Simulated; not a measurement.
# TiFe, a composed functional: a self-consistent calculation at fixed positions

Program: an electronic-structure code (development build), plane waves with its own PAW datasets. The cell is a known structure type with other elements put in, then strained and with its atoms displaced. It was generated, and needn't be a real material.

## Input

Lengths are in Å, energies in eV and positions fractional. Keys for the starting density, mixing and convergence are left out.

```yaml
crystal:
  lattice:
    - [2.927744, -0.026715, 0.002473]
    - [-0.026715, 3.007673, 0.002568]
    - [0.002473, 0.002568, 3.089224]
  atoms:
    - { symbol: Ti, position: [0.494049, 0.487923, 0.463589], spin: 1.0 }
    - { symbol: Fe, position: [0.988015, 0.973375, 0.984556], spin: -4.0 }
kpoints:
  mp_grid: { grid: [6, 6, 6], shift: [0, 0, 0] }
magnetization:
  spin_polarized: true
scf:
  occupations: { method: fermi_dirac }
hamiltonian:
  pseudopotentials: { kind: paw }
  xc:
    exchange: hjs_pbesol
    correlation: pbesol
    exx: { coeff: 0.16, omega: 0.295 }
basis:
  ecutwfc: 420
```

## Result

- Free energy: -6932.2911 eV per cell, -3466.1456 eV per atom (its zero depends on the PAW datasets)
- Energy extrapolated to zero smearing: -6932.2750 eV per cell
- Valence electrons: 28
- k-points at the start of the run: 112
- Spin: collinear
- Total spin moment of the cell: about -0.8 μB

Electrons near each atom are the smooth valence density's integral over a sphere (radii in Å: Ti 1.40, Fe 1.40). The spheres may overlap, only waves up to 11 Å⁻¹ are summed, and the values aren't ionic charges. The spin moments are the program's own, from other spheres that don't overlap.

| Atom | Electrons | Spin moment, μB |
|---|---|---|
| Ti 1 | 11.17 | 0.94 |
| Fe 2 | 15.88 | -2.28 |

Long-wave Fourier components of the smooth valence density, as its integral over the cell times exp(-iG·r), in electrons:

| h k l | d, Å | Re | Im |
|---|---|---|---|
| 0 0 1 | 3.089 | 4.35 | -0.57 |
| 0 1 0 | 3.007 | 4.04 | 1.37 |
| 1 0 0 | 2.927 | 4.13 | 0.59 |
| 0 1 1 | 2.157 | 13.6 | 3.91 |
| 0 1 -1 | 2.153 | 14.1 | -0.16 |
| 1 0 1 | 2.127 | 13.7 | 2.87 |
| 1 0 -1 | 2.123 | 13.9 | -1.16 |
| 1 -1 0 | 2.117 | 13.9 | -1.01 |
| 1 1 0 | 2.079 | 13.4 | 2.65 |
| 1 -1 1 | 1.746 | 3.32 | -0.71 |
| 1 -1 -1 | 1.746 | 3.26 | -0.31 |
| 1 1 1 | 1.727 | 3.03 | 1.06 |
| 1 1 -1 | 1.723 | 3.16 | 1.46 |
| 0 0 2 | 1.545 | 8.86 | 2.58 |

This state isn't known to be the ground state.
